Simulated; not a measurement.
# Na2Te, PBE: a self-consistent calculation at fixed positions

Program: an electronic-structure code (development build), plane waves with its own PAW datasets. The cell matches entry 1010877 of the Crystallography Open Database, at 1.000 times its volume per atom.

## Input

Lengths are in Å, energies in eV and positions fractional. Keys for the starting density, mixing and convergence are left out.

```yaml
crystal:
  lattice:
    - [0.0, 3.657274, 3.657274]
    - [3.657274, 0.0, 3.657274]
    - [3.657274, 3.657274, 0.0]
  atoms:
    - { symbol: Na, position: [0.25, 0.25, 0.25] }
    - { symbol: Na, position: [0.75, 0.75, 0.75] }
    - { symbol: Te, position: [0.0, 0.0, 0.0] }
kpoints:
  mp_grid: { grid: [4, 4, 4], shift: [0.0, 0.0, 0.0] }
magnetization:
  spin_polarized: false
scf:
  occupations: { method: fermi_dirac }
  lower_state_search: "off"
hamiltonian:
  pseudopotentials: { kind: paw }
  xc: pbe
basis:
  ecutwfc: 420
```

## Result

- Free energy: -9955.6015 eV per cell, -3318.5338 eV per atom (its zero depends on the PAW datasets)
- Energy extrapolated to zero smearing: -9955.6015 eV per cell
- Valence electrons: 34
- k-points at the start of the run: 8
- Spin: not polarised

Electrons near each atom are the smooth valence density's integral over a sphere (radii in Å: Na 1.40, Te 1.40). The spheres may overlap, only waves up to 11 Å⁻¹ are summed, and the values aren't ionic charges.

| Atom | Electrons |
|---|---|
| Na 1 | 8.24 |
| Na 2 | 8.24 |
| Te 3 | 14.19 |

Long-wave Fourier components of the smooth valence density, as its integral over the cell times exp(-iG·r), in electrons:

| h k l | d, Å | Re | Im |
|---|---|---|---|
| 1 1 1 | 4.223 | 12.1 | 0.00 |
| 0 1 0 | 4.223 | 12.1 | 0.00 |
| 1 0 0 | 4.223 | 12.1 | 0.00 |
| 0 0 1 | 4.223 | 12.1 | 0.00 |
| 0 1 1 | 3.657 | -3.23 | 0.00 |
| 1 0 1 | 3.657 | -3.23 | 0.00 |
| 1 1 0 | 3.657 | -3.23 | 0.00 |
| 0 1 -1 | 2.586 | 20.5 | 0.00 |
| 1 0 -1 | 2.586 | 20.5 | 0.00 |
| 1 1 2 | 2.586 | 20.5 | 0.00 |
| 1 2 1 | 2.586 | 20.5 | 0.00 |
| 1 -1 0 | 2.586 | 20.5 | 0.00 |
| 2 1 1 | 2.586 | 20.5 | 0.00 |
| 0 2 1 | 2.205 | 6.68 | 0.00 |

This state isn't known to be the ground state.
